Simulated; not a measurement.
# P8K8, r2SCAN: a self-consistent calculation at fixed positions

Program: an electronic-structure code (development build), plane waves with its own PAW datasets. The cell matches entry 1528278 of the Crystallography Open Database, at 1.039 times its volume per atom.

## Input

Lengths are in Å, energies in eV and positions fractional. Keys for the starting density, mixing and convergence are left out.

```yaml
crystal:
  lattice:
    - [6.58321859, 0.0, 0.0]
    - [0.0, 6.09302201, 0.0]
    - [0.0, 0.0, 11.43251869]
  atoms:
    - { symbol: P, position: [0.34, 0.158, 0.282] }
    - { symbol: P, position: [0.16, 0.842, 0.782] }
    - { symbol: P, position: [0.84, 0.342, 0.718] }
    - { symbol: P, position: [0.66, 0.658, 0.218] }
    - { symbol: K, position: [0.403, 0.92, 0.036] }
    - { symbol: K, position: [0.097, 0.08, 0.536] }
    - { symbol: K, position: [0.903, 0.58, 0.964] }
    - { symbol: K, position: [0.597, 0.42, 0.464] }
    - { symbol: P, position: [0.428, 0.417, 0.15] }
    - { symbol: P, position: [0.072, 0.583, 0.65] }
    - { symbol: P, position: [0.928, 0.083, 0.85] }
    - { symbol: P, position: [0.572, 0.917, 0.35] }
    - { symbol: K, position: [0.141, 0.652, 0.334] }
    - { symbol: K, position: [0.359, 0.348, 0.834] }
    - { symbol: K, position: [0.641, 0.848, 0.666] }
    - { symbol: K, position: [0.859, 0.152, 0.166] }
kpoints:
  mp_grid: { grid: [3, 3, 2], shift: [0.0, 0.0, 0.5] }
magnetization:
  spin_polarized: false
scf:
  occupations: { method: methfessel_paxton, width: 0.1167 }
  lower_state_search: "off"
hamiltonian:
  pseudopotentials: { kind: paw }
  xc: r2scan
basis:
  ecutwfc: 500
```

## Result

- Free energy: -18421.9429 eV per cell, -1151.3714 eV per atom (its zero depends on the PAW datasets)
- Energy extrapolated to zero smearing: -18421.9429 eV per cell
- Valence electrons: 112
- k-points at the start of the run: 4
- Spin: not polarised

Electrons near each atom are the smooth valence density's integral over a sphere (radii in Å: P 1.39, K 1.40). The spheres may overlap, only waves up to 11 Å⁻¹ are summed, and the values aren't ionic charges.

| Atom | Electrons |
|---|---|
| P 1 | 4.63 |
| P 2 | 4.63 |
| P 3 | 4.63 |
| P 4 | 4.63 |
| K 5 | 7.86 |
| K 6 | 7.86 |
| K 7 | 7.86 |
| K 8 | 7.86 |
| P 9 | 4.59 |
| P 10 | 4.59 |
| P 11 | 4.59 |
| P 12 | 4.59 |
| K 13 | 7.85 |
| K 14 | 7.85 |
| K 15 | 7.85 |
| K 16 | 7.85 |

Long-wave Fourier components of the smooth valence density, as its integral over the cell times exp(-iG·r), in electrons:

| h k l | d, Å | Re | Im |
|---|---|---|---|
| 0 0 2 | 5.716 | -7.25 | 0.00 |
| 1 0 1 | 5.705 | 0.00 | 8.81 |
| 1 0 -1 | 5.705 | 0.00 | -8.81 |
| 0 1 1 | 5.377 | 0.00 | -0.25 |
| 0 1 -1 | 5.377 | 0.00 | -0.25 |
| 1 1 0 | 4.472 | 0.00 | -2.48 |
| 1 -1 0 | 4.472 | 0.00 | -2.48 |
| 1 0 2 | 4.316 | 10.0 | 0.00 |
| 1 0 -2 | 4.316 | -10.0 | 0.00 |
| 0 1 2 | 4.169 | 0.00 | -9.87 |
| 0 1 -2 | 4.169 | 0.00 | 9.87 |
| 1 1 1 | 4.165 | -6.88 | -4.85 |
| 1 1 -1 | 4.165 | -6.88 | 4.85 |
| 1 -1 1 | 4.165 | -6.88 | 4.85 |

This state isn't known to be the ground state.
